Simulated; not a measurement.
# Si2Cu2Sr3, r2SCAN: a self-consistent calculation at fixed positions

Program: an electronic-structure code (development build), plane waves with its own PAW datasets. The cell is a known structure type with other elements put in, then strained and with its atoms displaced. It was generated, and needn't be a real material.

## Input

Lengths are in Å, energies in eV and positions fractional. Keys for the starting density, mixing and convergence are left out.

```yaml
crystal:
  lattice:
    - [-0.046188, -0.028965, 4.764032]
    - [4.045352, 0.040534, -0.038961]
    - [2.140337, 9.535828, -2.458499]
  atoms:
    - { symbol: Si, position: [0.359097, 0.687608, 0.698987] }
    - { symbol: Si, position: [0.632481, 0.318053, 0.27406] }
    - { symbol: Cu, position: [0.416354, 0.048186, 0.868051] }
    - { symbol: Cu, position: [0.550863, 0.955309, 0.126002] }
    - { symbol: Sr, position: [0.997796, 0.513008, 0.985216] }
    - { symbol: Sr, position: [0.16942, 0.821262, 0.373988] }
    - { symbol: Sr, position: [0.828563, 0.162031, 0.626201] }
kpoints:
  mp_grid: { grid: [4, 5, 2], shift: [0.5, 0.5, 0.5] }
magnetization:
  spin_polarized: false
scf:
  occupations: { method: fermi_dirac }
  lower_state_search: "off"
hamiltonian:
  pseudopotentials: { kind: paw }
  xc: r2scan
basis:
  ecutwfc: 500
```

## Result

- Free energy: -25207.4135 eV per cell, -3601.0591 eV per atom (its zero depends on the PAW datasets)
- Energy extrapolated to zero smearing: -25207.3362 eV per cell
- Valence electrons: 76
- k-points at the start of the run: 20
- Spin: not polarised

Electrons near each atom are the smooth valence density's integral over a sphere (radii in Å: Si 1.40, Cu 1.40, Sr 1.40). The spheres may overlap, only waves up to 11 Å⁻¹ are summed, and the values aren't ionic charges.

| Atom | Electrons |
|---|---|
| Si 1 | 3.20 |
| Si 2 | 3.23 |
| Cu 3 | 18.46 |
| Cu 4 | 18.53 |
| Sr 5 | 7.97 |
| Sr 6 | 8.05 |
| Sr 7 | 8.07 |

Long-wave Fourier components of the smooth valence density, as its integral over the cell times exp(-iG·r), in electrons:

| h k l | d, Å | Re | Im |
|---|---|---|---|
| 0 0 1 | 9.499 | 20.1 | 1.18 |
| 0 0 2 | 4.750 | 0.37 | 0.41 |
| 1 0 -1 | 4.633 | -23.4 | -2.97 |
| 1 0 0 | 4.607 | -20.6 | -3.16 |
| 0 1 1 | 3.972 | 22.1 | 0.09 |
| 0 1 0 | 3.940 | 29.1 | 0.49 |
| 1 0 -2 | 3.828 | -12.9 | -2.36 |
| 1 0 1 | 3.785 | -12.7 | -0.41 |
| 0 1 2 | 3.439 | -4.95 | -0.47 |
| 0 1 -1 | 3.378 | 1.61 | -0.34 |
| 0 0 3 | 3.166 | -8.91 | 0.56 |
| 1 -1 -1 | 3.112 | -22.4 | -3.37 |
| 1 1 0 | 3.054 | -22.2 | -1.83 |
| 1 0 -3 | 2.988 | 25.7 | -0.61 |

This state isn't known to be the ground state.
